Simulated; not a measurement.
# Bi2Ag2Eu2, PBE: a self-consistent calculation at fixed positions

Program: an electronic-structure code (development build), plane waves with its own PAW datasets. The cell matches entry 7209318 of the Crystallography Open Database, at 1.049 times its volume per atom.

## Input

Lengths are in Å, energies in eV and positions fractional. Keys for the starting density, mixing and convergence are left out.

```yaml
crystal:
  lattice:
    - [4.955132, 0.0, 0.0]
    - [-2.477566, 4.291275, 0.0]
    - [0.0, 0.0, 8.269391]
  atoms:
    - { symbol: Bi, position: [0.3333, 0.6667, 0.25] }
    - { symbol: Bi, position: [0.6666, 0.3333, 0.75] }
    - { symbol: Ag, position: [0.3333, 0.6667, 0.75] }
    - { symbol: Ag, position: [0.6666, 0.3333, 0.25] }
    - { symbol: Eu, position: [0.0, 0.0, 0.0] }
    - { symbol: Eu, position: [0.0, 0.0, 0.5] }
kpoints:
  mp_grid: { grid: [4, 4, 2], shift: [0.0, 0.0, 0.5] }
magnetization:
  spin_polarized: false
scf:
  occupations: { method: fermi_dirac }
  lower_state_search: "off"
hamiltonian:
  pseudopotentials: { kind: paw }
  xc: pbe
basis:
  ecutwfc: 420
```

## Result

- Free energy: -57496.9014 eV per cell, -9582.8169 eV per atom (its zero depends on the PAW datasets)
- Energy extrapolated to zero smearing: -57495.9700 eV per cell
- Valence electrons: 102
- k-points at the start of the run: 7
- Spin: not polarised

Electrons near each atom are the smooth valence density's integral over a sphere (radii in Å: Bi 1.40, Ag 1.40, Eu 1.40). The spheres may overlap, only waves up to 11 Å⁻¹ are summed, and the values aren't ionic charges.

| Atom | Electrons |
|---|---|
| Bi 1 | 12.94 |
| Bi 2 | 12.94 |
| Ag 3 | 18.06 |
| Ag 4 | 18.06 |
| Eu 5 | 14.67 |
| Eu 6 | 14.67 |

Long-wave Fourier components of the smooth valence density, as its integral over the cell times exp(-iG·r), in electrons:

| h k l | d, Å | Re | Im |
|---|---|---|---|
| 0 1 0 | 4.291 | -1.42 | 0.00 |
| 1 0 0 | 4.291 | -1.44 | -0.01 |
| 1 -1 0 | 4.291 | -1.44 | -0.01 |
| 0 0 2 | 4.135 | -27.0 | 0.00 |
| 0 1 1 | 3.809 | -8.17 | 0.00 |
| 0 1 -1 | 3.809 | 8.17 | 0.00 |
| 1 0 1 | 3.809 | 8.17 | 0.00 |
| 1 0 -1 | 3.809 | -8.17 | 0.00 |
| 1 -1 1 | 3.809 | -8.17 | 0.00 |
| 1 -1 -1 | 3.809 | 8.17 | 0.00 |
| 0 1 2 | 2.978 | 39.5 | 0.00 |
| 0 1 -2 | 2.978 | 39.5 | 0.00 |
| 1 0 2 | 2.978 | 39.5 | 0.01 |
| 1 0 -2 | 2.978 | 39.5 | 0.01 |

This state isn't known to be the ground state.
